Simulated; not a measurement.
# Zn2In2, r2SCAN: a self-consistent calculation at fixed positions

Program: an electronic-structure code (development build), plane waves with its own PAW datasets. The cell is a known structure type with other elements put in, then strained and with its atoms displaced. It was generated, and needn't be a real material.

## Input

Lengths are in Å, energies in eV and positions fractional. Keys for the starting density, mixing and convergence are left out.

```yaml
crystal:
  lattice:
    - [4.620661, 0.000318, -0.000388]
    - [0.000318, 4.621173, -0.001536]
    - [-0.000372, -0.001473, 4.430056]
  atoms:
    - { symbol: Zn, position: [0.015051, 0.465889, 0.453942] }
    - { symbol: Zn, position: [0.554423, 0.052946, 0.410277] }
    - { symbol: In, position: [0.982505, 0.984798, 0.960735] }
    - { symbol: In, position: [0.526822, 0.514864, 0.063201] }
kpoints:
  mp_grid: { grid: [4, 4, 4], shift: [0.5, 0.5, 0.0] }
magnetization:
  spin_polarized: false
scf:
  occupations: { method: fermi_dirac }
  lower_state_search: "off"
hamiltonian:
  pseudopotentials: { kind: paw }
  xc: r2scan
basis:
  ecutwfc: 500
```

## Result

- Free energy: -17873.8970 eV per cell, -4468.4743 eV per atom (its zero depends on the PAW datasets)
- Energy extrapolated to zero smearing: -17873.8682 eV per cell
- Valence electrons: 50
- k-points at the start of the run: 32
- Spin: not polarised

Electrons near each atom are the smooth valence density's integral over a sphere (radii in Å: Zn 1.40, In 1.40). The spheres may overlap, only waves up to 11 Å⁻¹ are summed, and the values aren't ionic charges.

| Atom | Electrons |
|---|---|
| Zn 1 | 11.00 |
| Zn 2 | 11.08 |
| In 3 | 11.37 |
| In 4 | 11.43 |

Long-wave Fourier components of the smooth valence density, as its integral over the cell times exp(-iG·r), in electrons:

| h k l | d, Å | Re | Im |
|---|---|---|---|
| 0 1 0 | 4.621 | -0.34 | -3.56 |
| 1 0 0 | 4.621 | 0.61 | 5.22 |
| 0 0 1 | 4.430 | 0.58 | -9.59 |
| 1 1 0 | 3.268 | 0.14 | 4.04 |
| 1 -1 0 | 3.267 | -1.02 | 2.29 |
| 0 1 -1 | 3.199 | 3.55 | 2.59 |
| 1 0 -1 | 3.198 | -2.61 | -6.51 |
| 1 0 1 | 3.197 | 0.69 | 7.28 |
| 0 1 1 | 3.197 | -0.38 | 8.65 |
| 1 1 -1 | 2.630 | 23.4 | -8.08 |
| 1 -1 1 | 2.630 | 26.7 | 2.67 |
| 1 -1 -1 | 2.629 | 25.7 | -8.07 |
| 1 1 1 | 2.629 | 26.1 | 1.10 |
| 0 2 0 | 2.311 | 23.3 | -1.40 |

This state isn't known to be the ground state.
